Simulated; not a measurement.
# NiSnF6, LDA with spin-orbit coupling: a self-consistent calculation at fixed positions

Program: an electronic-structure code (development build), plane waves with its own PAW datasets. The cell matches entry 1537436 of the Crystallography Open Database, at 1.004 times its volume per atom.

## Input

Lengths are in Å, energies in eV and positions fractional. Keys for the starting density, mixing and convergence are left out.

```yaml
crystal:
  lattice:
    - [2.579161, -4.467235, 0.0]
    - [-2.579161, 1.489075, 4.5933]
    - [-2.579161, -4.467235, 0.0]
  atoms:
    - { symbol: Ni, position: [0.0, 0.5, 0.5], spin: 2, spin_axis: [0.63112, 0.56779, 0.52848] }
    - { symbol: Sn, position: [0.0, 0.0, 0.0] }
    - { symbol: F, position: [0.44, 0.249, 0.579] }
    - { symbol: F, position: [0.828, 0.249, 0.981] }
    - { symbol: F, position: [0.23, 0.249, 0.191] }
    - { symbol: F, position: [0.56, 0.751, 0.421] }
    - { symbol: F, position: [0.172, 0.751, 0.019] }
    - { symbol: F, position: [0.77, 0.751, 0.809] }
kpoints:
  mp_grid: { grid: [5, 4, 4], shift: [0.5, 0.5, 0.5] }
magnetization:
  noncollinear: true
  spin_orbit: true
scf:
  occupations: { method: fermi_dirac }
hamiltonian:
  pseudopotentials: { kind: paw_fr }
  xc: lda
basis:
  ecutwfc: 420
```

## Result

- Free energy: -16415.2256 eV per cell, -2051.9032 eV per atom (its zero depends on the PAW datasets)
- Energy extrapolated to zero smearing: -16415.2051 eV per cell
- Valence electrons: 74
- k-points at the start of the run: 40
- Spin: spinor wavefunctions
- Total spin moment of the cell: about (1.2, 1.1, 1.1) μB

Electrons near each atom are the smooth valence density's integral over a sphere (radii in Å: Ni 1.38, Sn 1.40, F 0.96). The spheres may overlap, only waves up to 11 Å⁻¹ are summed, and the values aren't ionic charges. The spin moments are the program's own, under a smooth weight round each atom that overlaps its neighbours', so an atom can show some of a neighbour's spin and they needn't add up to the total.

| Atom | Electrons | Spin moment (x, y, z), μB |
|---|---|---|
| Ni 1 | 16.53 | 1.01, 0.92, 0.86 |
| Sn 2 | 13.04 | 0.01, 0.01, 0.01 |
| F 3 | 6.66 | 0.04, 0.04, 0.03 |
| F 4 | 6.66 | 0.04, 0.04, 0.03 |
| F 5 | 6.66 | 0.04, 0.04, 0.03 |
| F 6 | 6.66 | 0.04, 0.04, 0.03 |
| F 7 | 6.66 | 0.04, 0.04, 0.03 |
| F 8 | 6.66 | 0.04, 0.04, 0.03 |

Long-wave Fourier components of the smooth valence density, as its integral over the cell times exp(-iG·r), in electrons:

| h k l | d, Å | Re | Im |
|---|---|---|---|
| 0 1 0 | 4.593 | -4.73 | 0.00 |
| 1 -1 0 | 4.250 | 0.89 | 0.00 |
| 0 0 1 | 4.250 | 0.89 | 0.00 |
| 1 0 1 | 4.250 | 0.89 | 0.00 |
| 0 1 1 | 3.748 | 19.8 | 0.00 |
| 1 0 0 | 3.748 | 19.8 | 0.00 |
| 1 -1 1 | 3.748 | 19.8 | 0.00 |
| 1 1 1 | 2.728 | 23.6 | 0.00 |
| 1 -2 0 | 2.728 | 23.6 | 0.00 |
| 0 1 -1 | 2.728 | 23.6 | 0.00 |
| 1 -1 -1 | 2.579 | 6.30 | 0.00 |
| 1 0 2 | 2.579 | 6.30 | 0.00 |
| 2 -1 1 | 2.579 | 6.30 | 0.00 |
| 0 2 1 | 2.345 | -9.80 | 0.00 |

This state isn't known to be the ground state.
